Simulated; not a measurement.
# Ir2CSi2Ce, PBE +U: a self-consistent calculation at fixed positions

Program: an electronic-structure code (development build), plane waves with its own PAW datasets. The cell is a slab in vacuum. It was generated, and needn't be a real material.

## Input

Lengths are in Å, energies in eV and positions fractional. Keys for the starting density, mixing and convergence are left out.

```yaml
crystal:
  lattice:
    - [4.124525, 0.0, 0.0]
    - [2.070863, -5.919184, 0.0]
    - [0.0, 0.0, 12.716827]
  atoms:
    - { symbol: Ir, position: [0.820418, 0.306498, 0.183036] }
    - { symbol: Ir, position: [0.274856, 0.470833, 0.041466] }
    - { symbol: C, position: [0.138762, 0.765125, 0.267912] }
    - { symbol: Si, position: [0.84482, 0.29208, 0.015863] }
    - { symbol: Si, position: [0.183862, 0.500384, 0.223965] }
    - { symbol: Ce, position: [0.565812, 0.929146, 0.140605] }
kpoints:
  mp_grid: { grid: [5, 3, 1], shift: [0.5, 0.5, 0.0] }
magnetization:
  spin_polarized: true
scf:
  occupations: { method: fermi_dirac }
hamiltonian:
  pseudopotentials: { kind: paw }
  xc: pbe
  hubbard:
    projectors: all-electron-ortho-atomic
    sites:
      - { species: Ce, l: f, u_eff: 6.18 }
      - { species: Ir, l: d, u_eff: 2.86 }
basis:
  ecutwfc: 420
```

## Result

- Free energy: -31959.8940 eV per cell, -5326.6490 eV per atom (its zero depends on the PAW datasets)
- Energy extrapolated to zero smearing: -31959.8258 eV per cell
- Valence electrons: 58
- k-points at the start of the run: 8
- Spin: collinear
- Total spin moment of the cell: about 1.3 μB

Electrons near each atom are the smooth valence density's integral over a sphere (radii in Å: Ir 1.40, C 1.06, Si 1.40, Ce 1.40). The spheres may overlap, only waves up to 11 Å⁻¹ are summed, and the values aren't ionic charges. The spin moments are the program's own, from other spheres that don't overlap.

| Atom | Electrons | Spin moment, μB |
|---|---|---|
| Ir 1 | 16.35 | 0.01 |
| Ir 2 | 16.17 | 0.04 |
| C 3 | 3.57 | 0.07 |
| Si 4 | 4.00 | 0.00 |
| Si 5 | 4.30 | 0.00 |
| Ce 6 | 9.18 | 0.98 |

Long-wave Fourier components of the smooth valence density, as its integral over the cell times exp(-iG·r), in electrons:

| h k l | d, Å | Re | Im |
|---|---|---|---|
| 0 0 1 | 12.717 | 33.5 | -35.8 |
| 0 0 2 | 6.358 | -2.23 | -28.5 |
| 0 1 0 | 5.919 | -14.8 | -11.9 |
| 0 1 1 | 5.366 | -18.9 | -4.13 |
| 0 1 -1 | 5.366 | -5.13 | -13.3 |
| 0 1 2 | 4.332 | -16.8 | 4.63 |
| 0 1 -2 | 4.332 | 0.23 | -4.09 |
| 0 0 3 | 4.239 | -7.55 | -4.53 |
| 1 1 0 | 3.897 | 4.82 | 5.24 |
| 1 0 0 | 3.893 | 1.16 | -0.96 |
| 1 1 1 | 3.726 | -1.92 | 2.08 |
| 1 1 -1 | 3.726 | 1.84 | 11.4 |
| 1 0 1 | 3.723 | 2.69 | -6.64 |
| 1 0 -1 | 3.723 | -7.51 | -1.53 |

This state isn't known to be the ground state. An open f shell has many self-consistent states, and a run often ends in a higher one.
